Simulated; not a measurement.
# Li2VTaO6, PBE: a self-consistent calculation at fixed positions

Program: an electronic-structure code (development build), plane waves with its own PAW datasets. The cell is a crystal's, with a point defect. It was generated, and needn't be a real material.

## Input

Lengths are in Å, energies in eV and positions fractional. Keys for the starting density, mixing and convergence are left out.

```yaml
crystal:
  lattice:
    - [5.084118, 0.025764, -0.028583]
    - [-2.519747, 4.253091, -0.03117]
    - [-0.040353, -2.890771, 4.468175]
  atoms:
    - { symbol: Li, position: [0.315897, 0.586769, 0.878539] }
    - { symbol: Li, position: [0.809695, 0.599888, 0.367567] }
    - { symbol: V, position: [0.004315, 0.975892, 0.973836] }
    - { symbol: Ta, position: [0.519246, 0.00031, 0.49204] }
    - { symbol: O, position: [0.111702, 0.455715, 0.219514] }
    - { symbol: O, position: [0.746534, 0.867765, 0.235474] }
    - { symbol: O, position: [0.330233, 0.080576, 0.219681] }
    - { symbol: O, position: [0.217302, 0.079541, 0.737422] }
    - { symbol: O, position: [0.877338, 0.478928, 0.742712] }
    - { symbol: O, position: [0.62934, 0.853809, 0.712774] }
kpoints:
  mp_grid: { grid: [4, 5, 4], shift: [0.5, 0.0, 0.0] }
magnetization:
  spin_polarized: false
scf:
  occupations: { method: fermi_dirac }
  lower_state_search: "off"
hamiltonian:
  pseudopotentials: { kind: paw }
  xc: pbe
basis:
  ecutwfc: 420
```

## Result

- Free energy: -16667.4345 eV per cell, -1666.7434 eV per atom (its zero depends on the PAW datasets)
- Energy extrapolated to zero smearing: -16667.4344 eV per cell
- Valence electrons: 68
- k-points at the start of the run: 40
- Spin: not polarised

Electrons near each atom are the smooth valence density's integral over a sphere (radii in Å: Li 1.40, V 1.40, Ta 1.40, O 0.95). The spheres may overlap, only waves up to 11 Å⁻¹ are summed, and the values aren't ionic charges.

| Atom | Electrons |
|---|---|
| Li 1 | 3.43 |
| Li 2 | 3.50 |
| V 3 | 14.09 |
| Ta 4 | 12.40 |
| O 5 | 5.74 |
| O 6 | 5.80 |
| O 7 | 5.78 |
| O 8 | 5.78 |
| O 9 | 5.87 |
| O 10 | 5.83 |

Long-wave Fourier components of the smooth valence density, as its integral over the cell times exp(-iG·r), in electrons:

| h k l | d, Å | Re | Im |
|---|---|---|---|
| 0 0 1 | 4.437 | 1.70 | 1.09 |
| 1 0 0 | 4.141 | 3.76 | 0.42 |
| 1 -1 0 | 4.131 | 2.28 | 0.23 |
| 0 1 -1 | 4.087 | 1.16 | -0.34 |
| 1 0 -1 | 3.698 | 18.4 | -6.24 |
| 1 -1 1 | 3.642 | 17.5 | 0.09 |
| 0 1 0 | 3.557 | 18.5 | 4.43 |
| 0 1 -2 | 2.651 | 10.1 | 2.09 |
| 1 -1 -1 | 2.641 | 10.2 | -0.25 |
| 1 0 1 | 2.625 | 10.9 | -3.96 |
| 2 -1 0 | 2.542 | 3.18 | -4.12 |
| 1 1 -1 | 2.492 | 5.57 | -3.61 |
| 1 -2 1 | 2.471 | 5.43 | 0.23 |
| 1 0 -2 | 2.297 | 0.18 | -1.70 |

This state isn't known to be the ground state.
